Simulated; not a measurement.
# N2Mn2, r2SCAN0: a self-consistent calculation at fixed positions

Program: an electronic-structure code (development build), plane waves with its own PAW datasets. The cell is a known structure type with other elements put in, at an estimated volume. It was generated, and needn't be a real material.

## Input

Lengths are in Å, energies in eV and positions fractional. Keys for the starting density, mixing and convergence are left out.

```yaml
crystal:
  lattice:
    - [2.890573, 0.0, 0.0]
    - [-1.445286, 2.503312, 0.0]
    - [0.0, 0.0, 5.395346]
  atoms:
    - { symbol: "N", position: [0.0, 0.0, 0.0] }
    - { symbol: "N", position: [0.0, 0.0, 0.5] }
    - { symbol: Mn, position: [0.3333, 0.6667, 0.25], spin: 4.5 }
    - { symbol: Mn, position: [0.6666, 0.3333, 0.75], spin: 4.5 }
kpoints:
  mp_grid: { grid: [4, 4, 2], shift: [0, 0, 0] }
magnetization:
  spin_polarized: true
scf:
  occupations: { method: fermi_dirac }
hamiltonian:
  pseudopotentials: { kind: paw }
  xc: r2scan0
basis:
  ecutwfc: 500
```

## Result

The hybrid ran on the mesh above. Its free energy and density were then corrected to a 7×7×4 mesh, by adding the change that an r2SCAN run showed between the two meshes.

- Free energy: -8574.5489 eV per cell, -2143.6372 eV per atom (its zero depends on the PAW datasets)
- Valence electrons: 40
- k-points at the start of the run: 14
- Spin: collinear
- Total spin moment of the cell: about 8.0 μB

Electrons near each atom are the smooth valence density's integral over a sphere (radii in Å: N 1.02, Mn 1.40). The spheres may overlap, only waves up to 11 Å⁻¹ are summed, and the values aren't ionic charges. The spin moments are the program's own, from other spheres that don't overlap.

| Atom | Electrons | Spin moment, μB |
|---|---|---|
| N 1 | 4.92 | -0.36 |
| N 2 | 4.92 | -0.36 |
| Mn 3 | 14.63 | 3.91 |
| Mn 4 | 14.63 | 3.91 |

Long-wave Fourier components of the smooth valence density, as the integral over the cell of the density times exp(-iG·r), in electrons:

| h k l | d, Å | Re | Im |
|---|---|---|---|
| 0 0 2 | 2.698 | -12.9 | 0.00 |
| 0 1 0 | 2.503 | -3.33 | 0.00 |
| 1 0 0 | 2.503 | -3.33 | 0.00 |
| 1 -1 0 | 2.503 | -3.33 | 0.00 |
| 0 1 1 | 2.271 | 14.7 | 0.00 |
| 0 1 -1 | 2.271 | -14.7 | 0.00 |
| 1 0 1 | 2.271 | -14.7 | -0.01 |
| 1 0 -1 | 2.271 | 14.7 | 0.01 |
| 1 -1 1 | 2.271 | 14.7 | 0.01 |
| 1 -1 -1 | 2.271 | -14.7 | -0.01 |
| 0 1 2 | 1.835 | 10.3 | 0.00 |
| 0 1 -2 | 1.835 | 10.3 | 0.00 |
| 1 0 2 | 1.835 | 10.3 | 0.01 |
| 1 0 -2 | 1.835 | 10.3 | 0.01 |

This state isn't known to be the ground state. The atoms' spin moments are those before the correction to the finer mesh.
